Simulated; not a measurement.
# Dy2N2, PBE: a self-consistent calculation at fixed positions

Program: an electronic-structure code (development build), plane waves with its own PAW datasets. The cell is disordered. It was generated, and needn't be a real material.

## Input

Lengths are in Å, energies in eV and positions fractional. Keys for the starting density, mixing and convergence are left out.

```yaml
crystal:
  lattice:
    - [3.519047, -0.137242, 0.391501]
    - [0.038578, 4.278344, -0.128566]
    - [0.511785, -0.455688, 4.000754]
  atoms:
    - { symbol: Dy, position: [0.366893, 0.879133, 0.638996] }
    - { symbol: Dy, position: [0.812786, 0.302269, 0.168906] }
    - { symbol: "N", position: [0.340591, 0.630337, 0.10741] }
    - { symbol: "N", position: [0.770755, 0.774733, 0.977082] }
kpoints:
  mp_grid: { grid: [5, 4, 5], shift: [0.5, 0.0, 0.5] }
magnetization:
  spin_polarized: false
scf:
  occupations: { method: fermi_dirac }
  lower_state_search: "off"
hamiltonian:
  pseudopotentials: { kind: paw }
  xc: pbe
basis:
  ecutwfc: 420
```

## Result

- Free energy: -21972.5098 eV per cell, -5493.1274 eV per atom (its zero depends on the PAW datasets)
- Energy extrapolated to zero smearing: -21971.9255 eV per cell
- Valence electrons: 50
- k-points at the start of the run: 51
- Spin: not polarised

Electrons near each atom are the smooth valence density's integral over a sphere (radii in Å: Dy 1.40, N 1.02). The spheres may overlap, only waves up to 11 Å⁻¹ are summed, and the values aren't ionic charges.

| Atom | Electrons |
|---|---|
| Dy 1 | 18.30 |
| Dy 2 | 18.30 |
| N 3 | 4.91 |
| N 4 | 4.94 |

Long-wave Fourier components of the smooth valence density, as its integral over the cell times exp(-iG·r), in electrons:

| h k l | d, Å | Re | Im |
|---|---|---|---|
| 0 1 0 | 4.238 | 4.04 | 3.13 |
| 0 0 1 | 3.905 | 4.79 | -3.48 |
| 1 0 0 | 3.441 | -5.38 | 3.05 |
| 0 1 -1 | 3.090 | 7.08 | -18.8 |
| 1 0 1 | 2.951 | 21.8 | 3.29 |
| 0 1 1 | 2.694 | -23.3 | 5.32 |
| 1 1 0 | 2.672 | 9.10 | -17.6 |
| 1 -1 0 | 2.671 | -20.9 | 2.95 |
| 1 -1 1 | 2.548 | 7.04 | 5.19 |
| 1 0 -1 | 2.324 | -6.61 | 18.1 |
| 1 1 1 | 2.312 | 5.28 | -4.01 |
| 0 2 0 | 2.119 | -9.01 | 13.5 |
| 1 1 -1 | 2.112 | 0.85 | 11.8 |
| 0 2 -1 | 1.979 | -2.16 | -9.94 |

This state isn't known to be the ground state.
